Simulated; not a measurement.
# CdSnNa2S4, Hartree-Fock: a self-consistent calculation at fixed positions

Program: an electronic-structure code (development build), plane waves with its own PAW datasets. The cell matches entry 7011307 of the Crystallography Open Database, at 0.979 times its volume per atom.

## Input

Lengths are in Å, energies in eV and positions fractional. Keys for the starting density, mixing and convergence are left out.

```yaml
crystal:
  lattice:
    - [4.607755, 4.676757, 0.0]
    - [4.607755, -4.676757, 0.0]
    - [4.614804, 0.0, -4.642276]
  atoms:
    - { symbol: Cd, position: [0.0054, 0.9946, 0.5] }
    - { symbol: Sn, position: [0.25505, 0.74495, 0.0] }
    - { symbol: Na, position: [0.7966, 0.2034, 0.0] }
    - { symbol: Na, position: [0.5373, 0.4627, 0.5] }
    - { symbol: S, position: [0.6156, 0.8502, 0.9741] }
    - { symbol: S, position: [0.1498, 0.3844, 0.0259] }
    - { symbol: S, position: [0.3335, 0.0803, 0.5618] }
    - { symbol: S, position: [0.9197, 0.6665, 0.4382] }
kpoints:
  mp_grid: { grid: [2, 2, 2], shift: [0, 0, 0] }
magnetization:
  spin_polarized: false
scf:
  occupations: { method: fermi_dirac }
hamiltonian:
  pseudopotentials: { kind: paw }
  xc: hf
basis:
  ecutwfc: 420
```

## Result

The hybrid ran on the mesh above. Its free energy and density were then corrected to a 4×4×4 mesh, by adding the change that a PBE run showed between the two meshes.

- Free energy: -20676.2183 eV per cell, -2584.5273 eV per atom (its zero depends on the PAW datasets)
- Valence electrons: 76
- k-points at the start of the run: 6
- Spin: not polarised

Electrons near each atom are the smooth valence density's integral over a sphere (radii in Å: Cd 1.40, Sn 1.40, Na 1.40, S 1.32). The spheres may overlap, only waves up to 11 Å⁻¹ are summed, and the values aren't ionic charges.

| Atom | Electrons |
|---|---|
| Cd 1 | 18.77 |
| Sn 2 | 12.36 |
| Na 3 | 8.21 |
| Na 4 | 8.35 |
| S 5 | 5.48 |
| S 6 | 5.48 |
| S 7 | 5.48 |
| S 8 | 5.48 |

Long-wave Fourier components of the smooth valence density, as its integral over the cell times exp(-iG·r), in electrons:

| h k l | d, Å | Re | Im |
|---|---|---|---|
| 0 1 1 | 5.363 | -8.72 | 7.42 |
| 1 0 1 | 5.363 | -8.72 | -7.42 |
| 0 1 0 | 5.357 | 12.5 | 4.94 |
| 1 0 0 | 5.357 | 12.5 | -4.94 |
| 1 -1 0 | 4.677 | 7.05 | 0.27 |
| 0 0 1 | 4.642 | -5.52 | 0.00 |
| 1 1 1 | 4.608 | -5.56 | 0.00 |
| 1 -1 1 | 3.295 | -34.0 | 20.4 |
| 1 -1 -1 | 3.295 | -34.0 | 20.4 |
| 0 2 1 | 3.282 | -35.4 | 3.53 |
| 2 0 1 | 3.282 | -35.4 | -3.53 |
| 1 1 2 | 3.273 | 25.2 | 0.00 |
| 1 1 0 | 3.268 | 25.2 | 0.00 |
| 1 -2 -1 | 2.815 | -11.8 | -0.97 |

This state isn't known to be the ground state.
